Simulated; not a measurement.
# Ni2Cl6, PBE: a self-consistent calculation at fixed positions

Program: an electronic-structure code (development build), plane waves with its own PAW datasets. The cell is a known structure type with other elements put in, then strained and with its atoms displaced. It was generated, and needn't be a real material.

## Input

Lengths are in Å, energies in eV and positions fractional. Keys for the starting density, mixing and convergence are left out.

```yaml
crystal:
  lattice:
    - [-0.010613, -3.409795, 5.038914]
    - [2.760405, -2.026098, -5.063845]
    - [3.867292, 2.019206, 5.045074]
  atoms:
    - { symbol: Ni, position: [0.975239, 0.989792, 0.031683] }
    - { symbol: Ni, position: [0.483367, 0.482432, 0.480278] }
    - { symbol: Cl, position: [0.444489, 0.877602, 0.70626] }
    - { symbol: Cl, position: [0.088923, 0.257036, 0.721834] }
    - { symbol: Cl, position: [0.76129, 0.582747, 0.730536] }
    - { symbol: Cl, position: [0.588394, 0.09327, 0.264961] }
    - { symbol: Cl, position: [0.964237, 0.773677, 0.246921] }
    - { symbol: Cl, position: [0.237262, 0.409732, 0.22866] }
kpoints:
  mp_grid: { grid: [4, 4, 3], shift: [0.5, 0.0, 0.0] }
magnetization:
  spin_polarized: false
scf:
  occupations: { method: fermi_dirac }
  lower_state_search: "off"
hamiltonian:
  pseudopotentials: { kind: paw }
  xc: pbe
basis:
  ecutwfc: 420
```

## Result

- Free energy: -18158.0690 eV per cell, -2269.7586 eV per atom (its zero depends on the PAW datasets)
- Energy extrapolated to zero smearing: -18157.8912 eV per cell
- Valence electrons: 78
- k-points at the start of the run: 24
- Spin: not polarised

Electrons near each atom are the smooth valence density's integral over a sphere (radii in Å: Ni 1.38, Cl 1.28). The spheres may overlap, only waves up to 11 Å⁻¹ are summed, and the values aren't ionic charges.

| Atom | Electrons |
|---|---|
| Ni 1 | 17.14 |
| Ni 2 | 17.29 |
| Cl 3 | 6.09 |
| Cl 4 | 6.05 |
| Cl 5 | 6.05 |
| Cl 6 | 6.12 |
| Cl 7 | 6.06 |
| Cl 8 | 6.09 |

Long-wave Fourier components of the smooth valence density, as its integral over the cell times exp(-iG·r), in electrons:

| h k l | d, Å | Re | Im |
|---|---|---|---|
| 0 0 1 | 5.649 | -3.13 | -5.43 |
| 1 -1 1 | 5.050 | -0.91 | -2.78 |
| 1 0 0 | 5.038 | 0.90 | 0.15 |
| 0 1 0 | 5.034 | -0.25 | -0.22 |
| 0 1 -1 | 4.509 | 30.4 | 5.32 |
| 1 -1 0 | 4.475 | 30.0 | 2.88 |
| 1 0 1 | 4.458 | 29.5 | 1.16 |
| 1 0 -1 | 3.312 | 29.3 | 5.04 |
| 1 -1 2 | 3.312 | 29.0 | -2.10 |
| 0 1 1 | 3.290 | 25.1 | -0.38 |
| 1 -2 1 | 3.056 | 15.7 | -1.94 |
| 1 1 0 | 3.046 | 17.1 | 6.40 |
| 2 -1 1 | 3.042 | 16.3 | 4.60 |
| 0 1 -2 | 2.868 | -1.34 | 6.85 |

This state isn't known to be the ground state.
